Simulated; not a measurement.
# Cu4Rb4O4F, a composed functional: a self-consistent calculation at fixed positions

Program: an electronic-structure code (development build), plane waves with its own PAW datasets. The cell is a crystal's, with a point defect. It was generated, and needn't be a real material.

## Input

Lengths are in Å, energies in eV and positions fractional. Keys for the starting density, mixing and convergence are left out.

```yaml
crystal:
  lattice:
    - [-0.181644, -0.021297, 5.584253]
    - [4.690533, -4.956623, 2.660513]
    - [4.947858, 5.032304, -2.9587]
  atoms:
    - { symbol: Cu, position: [0.105953, 0.006162, 0.266526] }
    - { symbol: Cu, position: [0.13774, 0.737438, 0.989073] }
    - { symbol: Cu, position: [0.851487, 0.003391, 0.714504] }
    - { symbol: Cu, position: [0.880052, 0.254173, 0.000367] }
    - { symbol: Rb, position: [0.176681, 0.307724, 0.690413] }
    - { symbol: Rb, position: [0.49115, 0.316343, 0.304343] }
    - { symbol: Rb, position: [0.786687, 0.69272, 0.304218] }
    - { symbol: Rb, position: [0.520165, 0.695821, 0.700163] }
    - { symbol: O, position: [0.993998, 0.287229, 0.260487] }
    - { symbol: O, position: [0.255317, 0.728893, 0.27494] }
    - { symbol: O, position: [0.986167, 0.732701, 0.706721] }
    - { symbol: O, position: [0.731344, 0.27724, 0.74291] }
    - { symbol: F, position: [0.161568, 0.020747, 0.009347] }
kpoints:
  mp_grid: { grid: [4, 3, 3], shift: [0.5, 0.5, 0.0] }
magnetization:
  spin_polarized: false
scf:
  occupations: { method: gaussian, width: 0.0131 }
  lower_state_search: "off"
hamiltonian:
  pseudopotentials: { kind: paw }
  xc: { exchange: r2scan, correlation: pbe }
basis:
  ecutwfc: 500
```

## Result

- Free energy: -42717.1077 eV per cell, -3285.9314 eV per atom (its zero depends on the PAW datasets)
- Energy extrapolated to zero smearing: -42717.1066 eV per cell
- Valence electrons: 143
- k-points at the start of the run: 18
- Spin: not polarised

Electrons near each atom are the smooth valence density's integral over a sphere (radii in Å: Cu 1.40, Rb 1.40, O 0.95, F 0.96). The spheres may overlap, only waves up to 11 Å⁻¹ are summed, and the values aren't ionic charges.

| Atom | Electrons |
|---|---|
| Cu 1 | 18.83 |
| Cu 2 | 18.62 |
| Cu 3 | 18.97 |
| Cu 4 | 19.51 |
| Rb 5 | 7.49 |
| Rb 6 | 7.51 |
| Rb 7 | 7.51 |
| Rb 8 | 7.50 |
| O 9 | 5.68 |
| O 10 | 5.62 |
| O 11 | 5.66 |
| O 12 | 5.69 |
| F 13 | 6.80 |

Long-wave Fourier components of the smooth valence density, as its integral over the cell times exp(-iG·r), in electrons:

| h k l | d, Å | Re | Im |
|---|---|---|---|
| 0 0 1 | 6.976 | 23.3 | 0.24 |
| 0 1 0 | 6.871 | 25.9 | -1.56 |
| 0 1 -1 | 4.983 | 3.92 | -2.36 |
| 1 0 -1 | 4.963 | 48.2 | -5.99 |
| 1 1 -1 | 4.880 | 48.4 | -6.36 |
| 1 0 0 | 4.853 | 52.0 | -2.00 |
| 0 1 1 | 4.811 | 1.11 | -2.10 |
| 1 1 0 | 4.697 | 48.7 | -5.45 |
| 1 1 -2 | 3.541 | -1.68 | -7.36 |
| 1 0 -2 | 3.539 | -4.10 | -6.10 |
| 1 -1 -1 | 3.501 | -2.41 | 0.40 |
| 1 -1 0 | 3.493 | 2.60 | 1.00 |
| 0 0 2 | 3.488 | -26.9 | -2.98 |
| 0 2 0 | 3.436 | -27.3 | -2.89 |

This state isn't known to be the ground state.
